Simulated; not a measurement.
# S2Lu2Zn5Ni5, PBE: a self-consistent calculation at fixed positions

Program: an electronic-structure code (development build), plane waves with its own PAW datasets. The cell is a stack of two films. It was generated, and needn't be a real material.

## Input

Lengths are in Å, energies in eV and positions fractional. Keys for the starting density, mixing and convergence are left out.

```yaml
crystal:
  lattice:
    - [3.860038, -0.002632, 0.008236]
    - [-0.002632, 3.836042, 0.007281]
    - [0.041555, 0.036735, 19.233059]
  atoms:
    - { symbol: S, position: [0.242374, 0.78759, 0.068687] }
    - { symbol: S, position: [0.728599, 0.277764, 0.205393] }
    - { symbol: Lu, position: [0.734759, 0.284604, 0.070562] }
    - { symbol: Lu, position: [0.227526, 0.776217, 0.205957] }
    - { symbol: Zn, position: [0.414512, 0.830502, 0.321469] }
    - { symbol: Zn, position: [0.940783, 0.340296, 0.465883] }
    - { symbol: Zn, position: [0.429654, 0.84508, 0.606342] }
    - { symbol: Zn, position: [0.925221, 0.338431, 0.750203] }
    - { symbol: Zn, position: [0.440328, 0.818131, 0.893665] }
    - { symbol: Ni, position: [0.933588, 0.850727, 0.392811] }
    - { symbol: Ni, position: [0.418074, 0.342163, 0.537854] }
    - { symbol: Ni, position: [0.938344, 0.840339, 0.678875] }
    - { symbol: Ni, position: [0.438137, 0.345962, 0.820329] }
    - { symbol: Ni, position: [0.932731, 0.825896, 0.962245] }
kpoints:
  mp_grid: { grid: [5, 5, 1], shift: [0.5, 0.0, 0.5] }
magnetization:
  spin_polarized: false
scf:
  occupations: { method: fermi_dirac }
  lower_state_search: "off"
hamiltonian:
  pseudopotentials: { kind: paw }
  xc: pbe
basis:
  ecutwfc: 420
```

## Result

- Free energy: -77060.4405 eV per cell, -5504.3172 eV per atom (its zero depends on the PAW datasets)
- Energy extrapolated to zero smearing: -77060.2891 eV per cell
- Valence electrons: 212
- k-points at the start of the run: 13
- Spin: not polarised

Electrons near each atom are the smooth valence density's integral over a sphere (radii in Å: S 1.32, Lu 1.40, Zn 1.40, Ni 1.38). The spheres may overlap, only waves up to 11 Å⁻¹ are summed, and the values aren't ionic charges.

| Atom | Electrons |
|---|---|
| S 1 | 5.52 |
| S 2 | 5.49 |
| Lu 3 | 22.96 |
| Lu 4 | 23.07 |
| Zn 5 | 11.40 |
| Zn 6 | 11.29 |
| Zn 7 | 11.34 |
| Zn 8 | 11.31 |
| Zn 9 | 11.33 |
| Ni 10 | 17.41 |
| Ni 11 | 17.42 |
| Ni 12 | 17.40 |
| Ni 13 | 17.40 |
| Ni 14 | 17.48 |

Long-wave Fourier components of the smooth valence density, as its integral over the cell times exp(-iG·r), in electrons:

| h k l | d, Å | Re | Im |
|---|---|---|---|
| 0 0 1 | 19.233 | 5.22 | 0.45 |
| 0 0 2 | 9.616 | 3.75 | -7.37 |
| 0 0 3 | 6.411 | -4.35 | -4.42 |
| 0 0 4 | 4.808 | 0.35 | 2.40 |
| 1 0 0 | 3.860 | 6.75 | 0.35 |
| 0 0 5 | 3.847 | 11.9 | -6.24 |
| 0 1 0 | 3.836 | 10.1 | 22.0 |
| 1 0 1 | 3.788 | -10.2 | 5.92 |
| 1 0 -1 | 3.781 | 4.53 | 19.4 |
| 0 1 1 | 3.765 | 19.2 | -9.46 |
| 0 1 -1 | 3.759 | -18.8 | 9.65 |
| 1 0 2 | 3.587 | 3.79 | 24.4 |
| 1 0 -2 | 3.577 | -1.10 | 21.8 |
| 0 1 2 | 3.568 | -15.0 | -15.8 |

This state isn't known to be the ground state.
